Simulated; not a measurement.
# Te6Cr2Ge2, r2SCAN: a self-consistent calculation at fixed positions

Program: an electronic-structure code (development build), plane waves with its own PAW datasets. The cell is a slab in vacuum. It was generated, and needn't be a real material.

## Input

Lengths are in Å, energies in eV and positions fractional. Keys for the starting density, mixing and convergence are left out.

```yaml
crystal:
  lattice:
    - [6.892879, 0.0, 0.0]
    - [3.383272, 7.161991, 0.0]
    - [0.0, 0.0, 15.7662]
  atoms:
    - { symbol: Te, position: [0.496936, 0.626755, 0.19432] }
    - { symbol: Te, position: [0.078038, 0.527737, 0.322415] }
    - { symbol: Te, position: [0.01495, 0.697529, 0.064496] }
    - { symbol: Te, position: [0.006383, 0.092414, 0.251104] }
    - { symbol: Te, position: [0.446191, 0.16949, 0.111747] }
    - { symbol: Te, position: [0.850316, 0.27194, 0.027129] }
    - { symbol: Cr, position: [0.302666, 0.7955, 0.342999] }
    - { symbol: Cr, position: [0.221816, 0.953273, 0.096612] }
    - { symbol: Ge, position: [0.693774, 0.022439, 0.23242] }
    - { symbol: Ge, position: [0.874066, 0.698212, 0.195336] }
kpoints:
  mp_grid: { grid: [3, 3, 1], shift: [0.5, 0.5, 0.0] }
magnetization:
  spin_polarized: false
scf:
  occupations: { method: fermi_dirac, width: 0.0474 }
  lower_state_search: "off"
hamiltonian:
  pseudopotentials: { kind: paw }
  xc: r2scan
basis:
  ecutwfc: 500
```

## Result

- Free energy: -57330.0932 eV per cell, -5733.0093 eV per atom (its zero depends on the PAW datasets)
- Energy extrapolated to zero smearing: -57330.0522 eV per cell
- Valence electrons: 152
- k-points at the start of the run: 5
- Spin: not polarised

Electrons near each atom are the smooth valence density's integral over a sphere (radii in Å: Te 1.40, Cr 1.40, Ge 1.40). The spheres may overlap, only waves up to 11 Å⁻¹ are summed, and the values aren't ionic charges.

| Atom | Electrons |
|---|---|
| Te 1 | 14.00 |
| Te 2 | 14.08 |
| Te 3 | 14.20 |
| Te 4 | 14.14 |
| Te 5 | 14.07 |
| Te 6 | 13.92 |
| Cr 7 | 12.75 |
| Cr 8 | 12.81 |
| Ge 9 | 13.05 |
| Ge 10 | 13.24 |

Long-wave Fourier components of the smooth valence density, as the integral over the cell of the density times exp(-iG·r), in electrons:

| h k l | d, Å | Re | Im |
|---|---|---|---|
| 0 0 1 | 15.766 | 50.1 | -109 |
| 0 0 2 | 7.883 | -32.0 | -38.9 |
| 0 1 0 | 7.162 | 12.5 | 17.9 |
| 0 1 1 | 6.521 | 30.3 | -19.0 |
| 0 1 -1 | 6.521 | -10.8 | 2.56 |
| 1 0 0 | 6.232 | 24.0 | -5.19 |
| 1 1 0 | 6.190 | 8.32 | 3.52 |
| 1 0 1 | 5.796 | 2.03 | -2.30 |
| 1 0 -1 | 5.796 | 11.7 | 21.5 |
| 1 1 1 | 5.762 | 7.24 | -1.98 |
| 1 1 -1 | 5.762 | -3.15 | 3.54 |
| 0 1 2 | 5.301 | -8.32 | -32.3 |
| 0 1 -2 | 5.301 | -2.99 | -3.01 |
| 0 0 3 | 5.255 | 5.64 | -3.58 |

This state isn't known to be the ground state. Spin polarisation was switched off, and a magnetic state may lie much lower.
